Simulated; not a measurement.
# Cs2Gd2Cd2Se6, a composed functional: a self-consistent calculation at fixed positions

Program: an electronic-structure code (development build), plane waves with its own PAW datasets. The cell is a known structure type with other elements put in, at an estimated volume. It was generated, and needn't be a real material.

## Input

Lengths are in Å, energies in eV and positions fractional. Keys for the starting density, mixing and convergence are left out.

```yaml
crystal:
  lattice:
    - [4.274967, 0.0, 0.0]
    - [2.137484, -8.08402, 0.0]
    - [0.0, 0.0, -11.290348]
  atoms:
    - { symbol: Cs, position: [0.74062, 0.51876, 0.75] }
    - { symbol: Cs, position: [0.25938, 0.48124, 0.25] }
    - { symbol: Gd, position: [0.0, 0.0, 0.0] }
    - { symbol: Gd, position: [0.0, 0.0, 0.5] }
    - { symbol: Cd, position: [0.4595, 0.081, 0.75] }
    - { symbol: Cd, position: [0.5405, 0.919, 0.25] }
    - { symbol: Se, position: [0.38022, 0.23956, 0.93982] }
    - { symbol: Se, position: [0.61978, 0.76044, 0.43982] }
    - { symbol: Se, position: [0.61978, 0.76044, 0.06018] }
    - { symbol: Se, position: [0.38022, 0.23956, 0.56018] }
    - { symbol: Se, position: [0.05448, 0.89104, 0.75] }
    - { symbol: Se, position: [0.94552, 0.10896, 0.25] }
kpoints:
  mp_grid: { grid: [4, 3, 2], shift: [0.0, 0.5, 0.0] }
magnetization:
  spin_polarized: false
scf:
  occupations: { method: fermi_dirac, width: 0.0339 }
  lower_state_search: "off"
hamiltonian:
  pseudopotentials: { kind: paw }
  xc:
    exchange: { pbe: { weight: 1.0, kappa: 0.885, mu: 0.2279 } }
    correlation: pbe
basis:
  ecutwfc: 420
```

## Result

- Free energy: -79422.9074 eV per cell, -6618.5756 eV per atom (its zero depends on the PAW datasets)
- Energy extrapolated to zero smearing: -79422.8533 eV per cell
- Valence electrons: 190
- k-points at the start of the run: 14
- Spin: not polarised

Electrons near each atom are the smooth valence density's integral over a sphere (radii in Å: Cs 1.40, Gd 1.40, Cd 1.40, Se 1.40). The spheres may overlap, only waves up to 11 Å⁻¹ are summed, and the values aren't ionic charges.

| Atom | Electrons |
|---|---|
| Cs 1 | 6.69 |
| Cs 2 | 6.69 |
| Gd 3 | 15.74 |
| Gd 4 | 15.74 |
| Cd 5 | 18.93 |
| Cd 6 | 18.93 |
| Se 7 | 15.08 |
| Se 8 | 15.08 |
| Se 9 | 15.08 |
| Se 10 | 15.08 |
| Se 11 | 15.12 |
| Se 12 | 15.12 |

Long-wave Fourier components of the smooth valence density, as its integral over the cell times exp(-iG·r), in electrons:

| h k l | d, Å | Re | Im |
|---|---|---|---|
| 0 1 0 | 8.084 | 77.9 | 0.00 |
| 0 1 1 | 6.573 | 19.2 | 0.00 |
| 0 1 -1 | 6.573 | -19.2 | 0.00 |
| 0 0 2 | 5.645 | -4.74 | 0.00 |
| 0 1 2 | 4.628 | -8.94 | 0.00 |
| 0 1 -2 | 4.628 | -8.94 | 0.00 |
| 1 0 0 | 4.133 | -18.7 | 0.00 |
| 1 1 0 | 4.133 | -18.7 | 0.00 |
| 0 2 0 | 4.042 | 5.66 | 0.00 |
| 1 0 1 | 3.881 | 20.0 | 0.00 |
| 1 0 -1 | 3.881 | -20.0 | 0.00 |
| 1 1 1 | 3.881 | -20.0 | 0.00 |
| 1 1 -1 | 3.881 | 20.0 | 0.00 |
| 0 2 1 | 3.805 | 6.09 | 0.00 |

This state isn't known to be the ground state.
